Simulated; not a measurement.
# TeAg, a composed functional: a self-consistent calculation at fixed positions

Program: an electronic-structure code (development build), plane waves with its own PAW datasets. The cell is a known structure type with other elements put in, at an estimated volume. It was generated, and needn't be a real material.

## Input

Lengths are in Å, energies in eV and positions fractional. Keys for the starting density, mixing and convergence are left out.

```yaml
crystal:
  lattice:
    - [0.0, 3.032204, 3.032204]
    - [3.032204, 0.0, 3.032204]
    - [3.032204, 3.032204, 0.0]
  atoms:
    - { symbol: Te, position: [0.25, 0.25, 0.25] }
    - { symbol: Ag, position: [0.0, 0.0, 0.0] }
kpoints:
  mp_grid: { grid: [5, 5, 5], shift: [0.0, 0.0, 0.0] }
magnetization:
  spin_polarized: false
scf:
  occupations: { method: fermi_dirac }
  lower_state_search: "off"
hamiltonian:
  pseudopotentials: { kind: paw }
  xc: { exchange: { rpbe: 0.76, b88: 0.24 }, correlation: vwn5 }
basis:
  ecutwfc: 420
```

## Result

- Free energy: -14706.2785 eV per cell, -7353.1392 eV per atom (its zero depends on the PAW datasets)
- Energy extrapolated to zero smearing: -14706.2624 eV per cell
- Valence electrons: 35
- k-points at the start of the run: 10
- Spin: not polarised

Electrons near each atom are the smooth valence density's integral over a sphere (radii in Å: Te 1.40, Ag 1.40). The spheres may overlap, only waves up to 11 Å⁻¹ are summed, and the values aren't ionic charges.

| Atom | Electrons |
|---|---|
| Te 1 | 14.26 |
| Ag 2 | 18.28 |

Long-wave Fourier components of the smooth valence density, as the integral over the cell of the density times exp(-iG·r), in electrons:

| h k l | d, Å | Re | Im |
|---|---|---|---|
| 0 1 0 | 3.501 | 13.9 | -10.6 |
| 1 0 0 | 3.501 | 13.9 | -10.6 |
| 1 1 1 | 3.501 | 13.9 | 10.6 |
| 0 0 1 | 3.501 | 13.9 | -10.6 |
| 0 1 1 | 3.032 | 3.24 | 0.00 |
| 1 0 1 | 3.032 | 3.24 | 0.00 |
| 1 1 0 | 3.032 | 3.24 | 0.00 |
| 1 1 2 | 2.144 | 15.7 | 0.00 |
| 1 -1 0 | 2.144 | 15.7 | 0.00 |
| 0 1 -1 | 2.144 | 15.7 | 0.00 |
| 1 0 -1 | 2.144 | 15.7 | 0.00 |
| 1 2 1 | 2.144 | 15.7 | 0.00 |
| 2 1 1 | 2.144 | 15.7 | 0.00 |
| 0 2 1 | 1.829 | 7.31 | 5.26 |

This state isn't known to be the ground state.
